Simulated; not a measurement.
# Te6Nb3, r2SCAN: a self-consistent calculation at fixed positions

Program: an electronic-structure code (development build), plane waves with its own PAW datasets. The cell matches entry 2310357 of the Crystallography Open Database, at 1.031 times its volume per atom.

## Input

Lengths are in Å, energies in eV and positions fractional. Keys for the starting density, mixing and convergence are left out.

```yaml
crystal:
  lattice:
    - [9.79364849, 1.83952902, 0.0]
    - [9.79364849, -1.83952902, 0.0]
    - [6.64730632, 0.0, -6.74548525]
  atoms:
    - { symbol: Te, position: [0.297, 0.297, 0.7852] }
    - { symbol: Te, position: [0.703, 0.703, 0.2148] }
    - { symbol: Te, position: [0.9961, 0.9961, 0.698] }
    - { symbol: Te, position: [0.0039, 0.0039, 0.302] }
    - { symbol: Te, position: [0.6497, 0.6497, 0.7102] }
    - { symbol: Te, position: [0.3503, 0.3503, 0.2898] }
    - { symbol: Nb, position: [0.6397, 0.6397, 0.0118] }
    - { symbol: Nb, position: [0.3603, 0.3603, 0.9882] }
    - { symbol: Nb, position: [0.0, 0.0, 0.0] }
kpoints:
  mp_grid: { grid: [5, 5, 3], shift: [0.0, 0.0, 0.5] }
magnetization:
  spin_polarized: false
scf:
  occupations: { method: cold, width: 0.2761 }
  lower_state_search: "off"
hamiltonian:
  pseudopotentials: { kind: paw }
  xc: r2scan
basis:
  ecutwfc: 500
```

## Result

- Free energy: -55664.5811 eV per cell, -6184.9535 eV per atom (its zero depends on the PAW datasets)
- Energy extrapolated to zero smearing: -55664.5955 eV per cell
- Valence electrons: 135
- k-points at the start of the run: 24
- Spin: not polarised

Electrons near each atom are the smooth valence density's integral over a sphere (radii in Å: Te 1.40, Nb 1.40). The spheres may overlap, only waves up to 11 Å⁻¹ are summed, and the values aren't ionic charges.

| Atom | Electrons |
|---|---|
| Te 1 | 14.13 |
| Te 2 | 14.13 |
| Te 3 | 14.17 |
| Te 4 | 14.17 |
| Te 5 | 14.18 |
| Te 6 | 14.18 |
| Nb 7 | 11.24 |
| Nb 8 | 11.24 |
| Nb 9 | 11.19 |

Long-wave Fourier components of the smooth valence density, as its integral over the cell times exp(-iG·r), in electrons:

| h k l | d, Å | Re | Im |
|---|---|---|---|
| 1 1 1 | 8.876 | 3.00 | 0.00 |
| 1 1 0 | 6.976 | 3.23 | 0.00 |
| 0 0 1 | 6.745 | 23.6 | 0.00 |
| 2 2 1 | 4.740 | -2.47 | 0.00 |
| 1 1 2 | 4.527 | -7.51 | 0.00 |
| 2 2 2 | 4.438 | 0.72 | 0.00 |
| 1 1 -1 | 3.717 | -10.3 | 0.00 |
| 0 1 0 | 3.557 | 0.32 | 0.00 |
| 1 0 0 | 3.557 | 0.32 | 0.00 |
| 2 2 0 | 3.488 | 5.07 | 0.00 |
| 1 0 1 | 3.408 | -3.54 | 0.00 |
| 0 1 1 | 3.408 | -3.54 | 0.00 |
| 0 0 2 | 3.373 | -30.7 | 0.00 |
| 3 3 2 | 3.264 | -17.6 | 0.00 |

This state isn't known to be the ground state.
